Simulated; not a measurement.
# Li4H4Pd, a composed functional +U: a self-consistent calculation at fixed positions

Program: an electronic-structure code (development build), plane waves with its own PAW datasets. The cell is a known structure type with other elements put in, then strained and with its atoms displaced. It was generated, and needn't be a real material.

## Input

Lengths are in Å, energies in eV and positions fractional. Keys for the starting density, mixing and convergence are left out.

```yaml
crystal:
  lattice:
    - [-0.137642, 0.061546, 4.171445]
    - [3.129323, -3.131092, 1.932251]
    - [3.286484, 3.150612, -2.144353]
  atoms:
    - { symbol: Li, position: [0.222725, 0.185646, 0.605293] }
    - { symbol: Li, position: [0.388396, 0.388, 0.181425] }
    - { symbol: Li, position: [0.785346, 0.809558, 0.399735] }
    - { symbol: Li, position: [0.627324, 0.630979, 0.850691] }
    - { symbol: H, position: [0.266604, 0.770774, 0.347535] }
    - { symbol: H, position: [0.085578, 0.618628, 0.778982] }
    - { symbol: H, position: [0.717489, 0.210066, 0.630815] }
    - { symbol: H, position: [0.9202, 0.360652, 0.248249] }
    - { symbol: Pd, position: [0.003245, 0.992879, 0.006831] }
kpoints:
  mp_grid: { grid: [5, 4, 4], shift: [0.5, 0.0, 0.0] }
magnetization:
  spin_polarized: false
scf:
  occupations: { method: fermi_dirac, width: 0.0332 }
  lower_state_search: "off"
hamiltonian:
  pseudopotentials: { kind: paw }
  xc: { exchange: { rpw86: 0.64, rpbe: 0.36 }, correlation: lyp }
  hubbard:
    projectors: all-electron-ortho-atomic
    sites: [{ species: Pd, l: d, u_eff: 2.13 }]
basis:
  ecutwfc: 420
```

## Result

- Free energy: -7891.7183 eV per cell, -876.8576 eV per atom (its zero depends on the PAW datasets)
- Energy extrapolated to zero smearing: -7891.7154 eV per cell
- Valence electrons: 34
- k-points at the start of the run: 42
- Spin: not polarised

Electrons near each atom are the smooth valence density's integral over a sphere (radii in Å: Li 1.40, H 0.66, Pd 1.40). The spheres may overlap, only waves up to 11 Å⁻¹ are summed, and the values aren't ionic charges.

| Atom | Electrons |
|---|---|
| Li 1 | 2.82 |
| Li 2 | 2.80 |
| Li 3 | 2.80 |
| Li 4 | 2.74 |
| H 5 | 0.68 |
| H 6 | 0.66 |
| H 7 | 0.66 |
| H 8 | 0.67 |
| Pd 9 | 17.35 |

Eigenvalues of the Hubbard occupation matrices (for one spin):

- Pd 9 4d: 0.87 0.94 0.99 0.99 0.99

Long-wave Fourier components of the smooth valence density, as its integral over the cell times exp(-iG·r), in electrons:

| h k l | d, Å | Re | Im |
|---|---|---|---|
| 0 0 1 | 4.524 | 12.5 | -0.91 |
| 0 1 0 | 4.489 | 12.3 | 0.81 |
| 1 0 -1 | 3.601 | 11.8 | 0.28 |
| 1 0 0 | 3.529 | 12.1 | -0.17 |
| 1 1 -1 | 3.433 | 11.8 | 1.09 |
| 1 1 0 | 3.390 | 10.7 | 0.49 |
| 0 1 1 | 3.203 | 9.42 | 0.79 |
| 0 1 -1 | 3.171 | 9.42 | 1.18 |
| 1 -1 -1 | 2.435 | 8.63 | -0.02 |
| 1 0 -2 | 2.413 | 13.5 | 1.04 |
| 1 -1 0 | 2.406 | 13.5 | -0.60 |
| 1 1 -2 | 2.354 | 7.06 | 0.90 |
| 1 0 1 | 2.349 | 7.36 | -0.34 |
| 1 1 1 | 2.313 | 12.9 | -0.99 |

This state isn't known to be the ground state.
